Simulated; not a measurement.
# Cu2Li7, r2SCAN: a self-consistent calculation at fixed positions

Program: an electronic-structure code (development build), plane waves with its own PAW datasets. The cell is a known structure type with other elements put in, at an estimated volume. It was generated, and needn't be a real material.

## Input

Lengths are in Å, energies in eV and positions fractional. Keys for the starting density, mixing and convergence are left out.

```yaml
crystal:
  lattice:
    - [4.385112, 0.0, 0.0]
    - [-2.192556, 3.797622, 0.0]
    - [0.0, 0.0, 7.927537]
  atoms:
    - { symbol: Cu, position: [0.3333, 0.6667, 0.25] }
    - { symbol: Cu, position: [0.6667, 0.3333, 0.75] }
    - { symbol: Li, position: [0.3333, 0.6667, 0.917] }
    - { symbol: Li, position: [0.6667, 0.3333, 0.083] }
    - { symbol: Li, position: [0.3333, 0.6667, 0.583] }
    - { symbol: Li, position: [0.6667, 0.3333, 0.417] }
    - { symbol: Li, position: [0.0, 0.0, 0.333] }
    - { symbol: Li, position: [0.0, 0.0, 0.667] }
    - { symbol: Li, position: [0.0, 0.0, 0.0] }
kpoints:
  mp_grid: { grid: [5, 5, 3], shift: [0.0, 0.0, 0.0] }
magnetization:
  spin_polarized: false
scf:
  occupations: { method: fermi_dirac }
  lower_state_search: "off"
hamiltonian:
  pseudopotentials: { kind: paw }
  xc: r2scan
basis:
  ecutwfc: 500
```

## Result

- Free energy: -14697.8067 eV per cell, -1633.0896 eV per atom (its zero depends on the PAW datasets)
- Energy extrapolated to zero smearing: -14697.7658 eV per cell
- Valence electrons: 59
- k-points at the start of the run: 24
- Spin: not polarised

Electrons near each atom are the smooth valence density's integral over a sphere (radii in Å: Cu 1.40, Li 1.40). The spheres may overlap, only waves up to 11 Å⁻¹ are summed, and the values aren't ionic charges.

| Atom | Electrons |
|---|---|
| Cu 1 | 18.35 |
| Cu 2 | 18.35 |
| Li 3 | 2.66 |
| Li 4 | 2.66 |
| Li 5 | 2.66 |
| Li 6 | 2.66 |
| Li 7 | 2.78 |
| Li 8 | 2.78 |
| Li 9 | 2.67 |

Long-wave Fourier components of the smooth valence density, as its integral over the cell times exp(-iG·r), in electrons:

| h k l | d, Å | Re | Im |
|---|---|---|---|
| 0 0 2 | 3.964 | -28.2 | 0.00 |
| 1 0 0 | 3.798 | -13.9 | 0.00 |
| 0 1 0 | 3.798 | -13.9 | 0.00 |
| 1 -1 0 | 3.798 | -13.9 | 0.00 |
| 1 0 1 | 3.425 | -23.3 | 0.00 |
| 1 0 -1 | 3.425 | 23.3 | 0.00 |
| 0 1 1 | 3.425 | 23.3 | 0.00 |
| 0 1 -1 | 3.425 | -23.3 | 0.00 |
| 1 -1 1 | 3.425 | 23.3 | 0.00 |
| 1 -1 -1 | 3.425 | -23.3 | 0.00 |
| 1 0 2 | 2.742 | 12.1 | 0.00 |
| 1 0 -2 | 2.742 | 12.1 | 0.00 |
| 0 1 2 | 2.742 | 12.1 | 0.00 |
| 0 1 -2 | 2.742 | 12.1 | 0.00 |

This state isn't known to be the ground state.
